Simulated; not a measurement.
# SnH2, r2SCAN with spin-orbit coupling: a self-consistent calculation at fixed positions

Program: an electronic-structure code (development build), plane waves with its own PAW datasets. The cell is a known structure type with other elements put in, at an estimated volume. It was generated, and needn't be a real material.

## Input

Lengths are in Å, energies in eV and positions fractional. Keys for the starting density, mixing and convergence are left out.

```yaml
crystal:
  lattice:
    - [0.0, 2.537292, 2.537292]
    - [2.537292, 0.0, 2.537292]
    - [2.537292, 2.537292, 0.0]
  atoms:
    - { symbol: Sn, position: [0.0, 0.0, 0.0] }
    - { symbol: H, position: [0.25, 0.25, 0.25] }
    - { symbol: H, position: [0.75, 0.75, 0.75] }
kpoints:
  mp_grid: { grid: [6, 6, 6], shift: [0.0, 0.0, 0.0] }
magnetization:
  noncollinear: true
  spin_orbit: true
scf:
  occupations: { method: fermi_dirac, width: 0.0179 }
hamiltonian:
  pseudopotentials: { kind: paw_fr }
  xc: r2scan
basis:
  ecutwfc: 500
```

## Result

- Free energy: -6058.4077 eV per cell, -2019.4692 eV per atom (its zero depends on the PAW datasets)
- Energy extrapolated to zero smearing: -6058.4063 eV per cell
- Valence electrons: 16
- k-points at the start of the run: 16
- Spin: spinor wavefunctions, with every site's spin moment under 0.01 μB

Electrons near each atom are the smooth valence density's integral over a sphere (radii in Å: Sn 1.40, H 0.66). The spheres may overlap, only waves up to 11 Å⁻¹ are summed, and the values aren't ionic charges.

| Atom | Electrons |
|---|---|
| Sn 1 | 12.21 |
| H 2 | 0.64 |
| H 3 | 0.64 |

Long-wave Fourier components of the smooth valence density, as its integral over the cell times exp(-iG·r), in electrons:

| h k l | d, Å | Re | Im |
|---|---|---|---|
| 0 0 1 | 2.930 | 7.99 | 0.00 |
| 0 1 0 | 2.930 | 7.99 | 0.00 |
| 1 0 0 | 2.930 | 7.99 | 0.00 |
| 1 1 1 | 2.930 | 7.99 | 0.00 |
| 0 1 1 | 2.537 | 5.69 | 0.00 |
| 1 0 1 | 2.537 | 5.69 | 0.00 |
| 1 1 0 | 2.537 | 5.69 | 0.00 |
| 0 1 -1 | 1.794 | 5.23 | 0.00 |
| 1 0 -1 | 1.794 | 5.23 | 0.00 |
| 1 1 2 | 1.794 | 5.23 | 0.00 |
| 1 -1 0 | 1.794 | 5.23 | 0.00 |
| 1 2 1 | 1.794 | 5.23 | 0.00 |
| 2 1 1 | 1.794 | 5.23 | 0.00 |
| 0 1 2 | 1.530 | 3.39 | 0.00 |

This state isn't known to be the ground state.
